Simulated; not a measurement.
# Br2OK4, a composed functional: a self-consistent calculation at fixed positions

Program: an electronic-structure code (development build), plane waves with its own PAW datasets. The cell is a known structure type with other elements put in, then strained and with its atoms displaced. It was generated, and needn't be a real material.

## Input

Lengths are in Å, energies in eV and positions fractional. Keys for the starting density, mixing and convergence are left out.

```yaml
crystal:
  lattice:
    - [1.2e-05, 5.331119, 0.000455]
    - [5.331051, 1.2e-05, 0.000781]
    - [2.664294, 2.664845, -8.445553]
  atoms:
    - { symbol: Br, position: [0.354085, 0.346746, 0.280525] }
    - { symbol: Br, position: [0.640722, 0.649438, 0.714297] }
    - { symbol: O, position: [0.000736, 0.02855, 0.994442] }
    - { symbol: K, position: [0.144782, 0.15506, 0.689736] }
    - { symbol: K, position: [0.839832, 0.855084, 0.297845] }
    - { symbol: K, position: [0.504288, 0.986509, 0.00136] }
    - { symbol: K, position: [0.005139, 0.498779, 0.998722] }
kpoints:
  mp_grid: { grid: [2, 2, 1], shift: [0, 0, 0] }
magnetization:
  spin_polarized: false
scf:
  occupations: { method: cold, width: 0.0727 }
hamiltonian:
  pseudopotentials: { kind: paw }
  xc:
    exchange: pbe
    correlation: pbe
    exx: { coeff: 0.314, omega: 0.131 }
basis:
  ecutwfc: 420
```

## Result

The hybrid ran on the mesh above. Its free energy and density were then corrected to a 4×4×2 mesh, by adding the change that a PBE run showed between the two meshes.

- Free energy: -12301.7941 eV per cell, -1757.3992 eV per atom (its zero depends on the PAW datasets)
- Valence electrons: 56
- k-points at the start of the run: 4
- Spin: not polarised

Electrons near each atom are the smooth valence density's integral over a sphere (radii in Å: Br 1.40, O 0.95, K 1.40). The spheres may overlap, only waves up to 11 Å⁻¹ are summed, and the values aren't ionic charges.

| Atom | Electrons |
|---|---|
| Br 1 | 6.10 |
| Br 2 | 6.09 |
| O 3 | 5.60 |
| K 4 | 7.83 |
| K 5 | 7.84 |
| K 6 | 7.86 |
| K 7 | 7.87 |

Long-wave Fourier components of the smooth valence density, as its integral over the cell times exp(-iG·r), in electrons:

| h k l | d, Å | Re | Im |
|---|---|---|---|
| 0 0 1 | 8.446 | 14.4 | -0.02 |
| 0 1 0 | 5.084 | 7.88 | -0.85 |
| 1 0 0 | 5.084 | 7.38 | 0.21 |
| 1 0 1 | 5.084 | 7.24 | 0.74 |
| 0 1 1 | 5.083 | 6.59 | -0.58 |
| 0 0 2 | 4.223 | 0.21 | -0.67 |
| 0 1 -1 | 3.872 | 1.48 | 0.22 |
| 1 0 -1 | 3.872 | 1.36 | -0.47 |
| 1 0 2 | 3.871 | 1.38 | -0.59 |
| 0 1 2 | 3.871 | 1.00 | -0.54 |
| 1 1 1 | 3.770 | 13.6 | 0.04 |
| 1 -1 0 | 3.770 | 13.6 | 2.84 |
| 1 1 0 | 3.443 | -12.0 | -1.24 |
| 1 -1 1 | 3.442 | -11.7 | 1.44 |

This state isn't known to be the ground state.
